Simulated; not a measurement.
# BaNd2CoO5, PBE: a self-consistent calculation at fixed positions

Program: an electronic-structure code (development build), plane waves with its own PAW datasets. The cell matches entry 2002439 of the Crystallography Open Database, at 0.995 times its volume per atom.

## Input

Lengths are in Å, energies in eV and positions fractional. Keys for the starting density, mixing and convergence are left out.

```yaml
crystal:
  lattice:
    - [0.0, 5.946047, 0.0]
    - [3.801636, 0.0, 0.0]
    - [1.900818, 2.973023, -5.89014]
  atoms:
    - { symbol: Ba, position: [0.0, 0.0, 0.0] }
    - { symbol: Nd, position: [0.7031, 0.2031, 0.5938] }
    - { symbol: Nd, position: [0.2969, 0.7969, 0.4062] }
    - { symbol: Co, position: [0.5, 0.5, 0.0] }
    - { symbol: O, position: [0.5, 0.0, 0.0] }
    - { symbol: O, position: [0.11, 0.354, 0.292] }
    - { symbol: O, position: [0.598, 0.354, 0.292] }
    - { symbol: O, position: [0.89, 0.646, 0.708] }
    - { symbol: O, position: [0.402, 0.646, 0.708] }
kpoints:
  mp_grid: { grid: [4, 5, 3], shift: [0.5, 0.5, 0.5] }
magnetization:
  spin_polarized: false
scf:
  occupations: { method: fermi_dirac }
  lower_state_search: "off"
hamiltonian:
  pseudopotentials: { kind: paw }
  xc: pbe
basis:
  ecutwfc: 420
```

## Result

- Free energy: -28582.2326 eV per cell, -3175.8036 eV per atom (its zero depends on the PAW datasets)
- Energy extrapolated to zero smearing: -28581.6364 eV per cell
- Valence electrons: 85
- k-points at the start of the run: 30
- Spin: not polarised

Electrons near each atom are the smooth valence density's integral over a sphere (radii in Å: Ba 1.40, Nd 1.40, Co 1.39, O 0.95). The spheres may overlap, only waves up to 11 Å⁻¹ are summed, and the values aren't ionic charges.

| Atom | Electrons |
|---|---|
| Ba 1 | 7.36 |
| Nd 2 | 11.64 |
| Nd 3 | 11.64 |
| Co 4 | 16.94 |
| O 5 | 5.73 |
| O 6 | 5.61 |
| O 7 | 5.61 |
| O 8 | 5.61 |
| O 9 | 5.61 |

Long-wave Fourier components of the smooth valence density, as its integral over the cell times exp(-iG·r), in electrons:

| h k l | d, Å | Re | Im |
|---|---|---|---|
| 0 0 1 | 5.890 | 4.03 | 0.00 |
| 1 0 0 | 5.308 | -20.7 | 0.00 |
| 1 0 1 | 5.308 | -20.7 | 0.00 |
| 0 1 0 | 3.618 | -11.6 | 0.00 |
| 0 1 1 | 3.618 | -11.6 | 0.00 |
| 1 0 -1 | 3.277 | -1.86 | 0.00 |
| 1 0 2 | 3.277 | -1.86 | 0.00 |
| 1 1 1 | 3.203 | -1.53 | 0.00 |
| 1 -1 0 | 3.203 | -1.53 | 0.00 |
| 2 0 1 | 2.973 | 15.3 | 0.00 |
| 0 0 2 | 2.945 | 9.68 | 0.00 |
| 1 1 0 | 2.814 | 20.8 | 0.00 |
| 1 1 2 | 2.814 | 20.8 | 0.00 |
| 1 -1 1 | 2.814 | 20.8 | 0.00 |

This state isn't known to be the ground state.
